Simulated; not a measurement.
# SbSrP2O8, a composed functional: a self-consistent calculation at fixed positions

Program: an electronic-structure code (development build), plane waves with its own PAW datasets. The cell is a known structure type with other elements put in, at an estimated volume. It was generated, and needn't be a real material.

## Input

Lengths are in Å, energies in eV and positions fractional. Keys for the starting density, mixing and convergence are left out.

```yaml
crystal:
  lattice:
    - [4.091231, 2.637062, 0.0]
    - [4.091231, -2.637062, 0.0]
    - [0.542104, 0.0, -7.629928]
  atoms:
    - { symbol: Sb, position: [0.0, 0.0, 0.0] }
    - { symbol: Sr, position: [0.0, 0.0, 0.5] }
    - { symbol: P, position: [0.3665, 0.3665, 0.794] }
    - { symbol: P, position: [0.6335, 0.6335, 0.206] }
    - { symbol: O, position: [0.232, 0.232, 0.9533] }
    - { symbol: O, position: [0.768, 0.768, 0.0467] }
    - { symbol: O, position: [0.3095, 0.3095, 0.6023] }
    - { symbol: O, position: [0.6905, 0.6905, 0.3977] }
    - { symbol: O, position: [0.7283, 0.2341, 0.8132] }
    - { symbol: O, position: [0.7659, 0.2717, 0.1868] }
    - { symbol: O, position: [0.2717, 0.7659, 0.1868] }
    - { symbol: O, position: [0.2341, 0.7283, 0.8132] }
kpoints:
  mp_grid: { grid: [4, 4, 3], shift: [0.5, 0.5, 0.5] }
magnetization:
  spin_polarized: false
scf:
  occupations: { method: gaussian, width: 0.0183 }
  lower_state_search: "off"
hamiltonian:
  pseudopotentials: { kind: paw }
  xc: { exchange: r2scan, correlation: pbe }
basis:
  ecutwfc: 500
```

## Result

- Free energy: -16126.5990 eV per cell, -1343.8832 eV per atom (its zero depends on the PAW datasets)
- Energy extrapolated to zero smearing: -16126.5983 eV per cell
- Valence electrons: 83
- k-points at the start of the run: 16
- Spin: not polarised

Electrons near each atom are the smooth valence density's integral over a sphere (radii in Å: Sb 1.40, Sr 1.40, P 1.39, O 0.95). The spheres may overlap, only waves up to 11 Å⁻¹ are summed, and the values aren't ionic charges.

| Atom | Electrons |
|---|---|
| Sb 1 | 14.20 |
| Sr 2 | 7.90 |
| P 3 | 8.58 |
| P 4 | 8.58 |
| O 5 | 6.00 |
| O 6 | 6.00 |
| O 7 | 5.85 |
| O 8 | 5.85 |
| O 9 | 5.95 |
| O 10 | 5.95 |
| O 11 | 5.95 |
| O 12 | 5.95 |

Long-wave Fourier components of the smooth valence density, as its integral over the cell times exp(-iG·r), in electrons:

| h k l | d, Å | Re | Im |
|---|---|---|---|
| 0 0 1 | 7.630 | 17.8 | 0.00 |
| 0 1 0 | 4.430 | 10.8 | 0.00 |
| 1 0 0 | 4.430 | 10.8 | 0.00 |
| 1 1 0 | 4.081 | 18.6 | 0.00 |
| 0 1 1 | 3.897 | 19.7 | 0.00 |
| 1 0 1 | 3.897 | 19.7 | 0.00 |
| 0 0 2 | 3.815 | 9.32 | 0.00 |
| 0 1 -1 | 3.768 | -4.30 | 0.00 |
| 1 0 -1 | 3.768 | -4.30 | 0.00 |
| 1 1 1 | 3.709 | -3.56 | 0.00 |
| 1 1 -1 | 3.497 | 19.5 | 0.00 |
| 0 1 2 | 2.947 | 12.8 | 0.00 |
| 1 0 2 | 2.947 | 12.8 | 0.00 |
| 1 1 2 | 2.891 | -5.41 | 0.00 |

This state isn't known to be the ground state.
